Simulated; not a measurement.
# VCl2, LDA: a self-consistent calculation at fixed positions

Program: an electronic-structure code (development build), plane waves with its own PAW datasets. The cell is strained, with displaced atoms. It was generated, and needn't be a real material.

## Input

Lengths are in Å, energies in eV and positions fractional. Keys for the starting density, mixing and convergence are left out.

```yaml
crystal:
  lattice:
    - [1.786958, 3.121944, -0.072133]
    - [-1.857647, 3.162756, 0.005012]
    - [-0.124932, -0.062757, 5.862894]
  atoms:
    - { symbol: V, position: [0.058325, 0.995336, 0.019109] }
    - { symbol: Cl, position: [0.289572, 0.329152, 0.253161] }
    - { symbol: Cl, position: [0.635631, 0.757191, 0.715295] }
kpoints:
  mp_grid: { grid: [6, 6, 3], shift: [0.5, 0.5, 0.5] }
magnetization:
  spin_polarized: false
scf:
  occupations: { method: fermi_dirac, width: 0.0489 }
  lower_state_search: "off"
hamiltonian:
  pseudopotentials: { kind: paw }
  xc: lda
basis:
  ecutwfc: 420
```

## Result

- Free energy: -4949.8315 eV per cell, -1649.9438 eV per atom (its zero depends on the PAW datasets)
- Energy extrapolated to zero smearing: -4949.8069 eV per cell
- Valence electrons: 27
- k-points at the start of the run: 54
- Spin: not polarised

Electrons near each atom are the smooth valence density's integral over a sphere (radii in Å: V 1.40, Cl 1.28). The spheres may overlap, only waves up to 11 Å⁻¹ are summed, and the values aren't ionic charges.

| Atom | Electrons |
|---|---|
| V 1 | 11.87 |
| Cl 2 | 6.23 |
| Cl 3 | 6.11 |

Long-wave Fourier components of the smooth valence density, as the integral over the cell of the density times exp(-iG·r), in electrons:

| h k l | d, Å | Re | Im |
|---|---|---|---|
| 0 0 1 | 5.858 | 9.73 | -1.43 |
| 0 1 0 | 3.183 | 7.01 | 0.72 |
| 1 1 0 | 3.141 | 2.47 | -2.68 |
| 1 0 0 | 3.119 | 4.63 | -3.88 |
| 0 0 2 | 2.929 | 1.49 | -3.31 |
| 0 1 1 | 2.828 | 2.04 | 0.31 |
| 1 0 -1 | 2.809 | 13.5 | -1.15 |
| 1 1 -1 | 2.794 | 4.25 | -1.26 |
| 0 1 -1 | 2.766 | 13.4 | -0.99 |
| 1 1 1 | 2.743 | 11.3 | -3.18 |
| 1 0 1 | 2.700 | 2.15 | -5.26 |
| 1 0 -2 | 2.188 | 7.31 | -0.73 |
| 0 1 2 | 2.184 | 7.73 | -1.43 |
| 1 1 -2 | 2.166 | 9.37 | -1.35 |

This state isn't known to be the ground state.
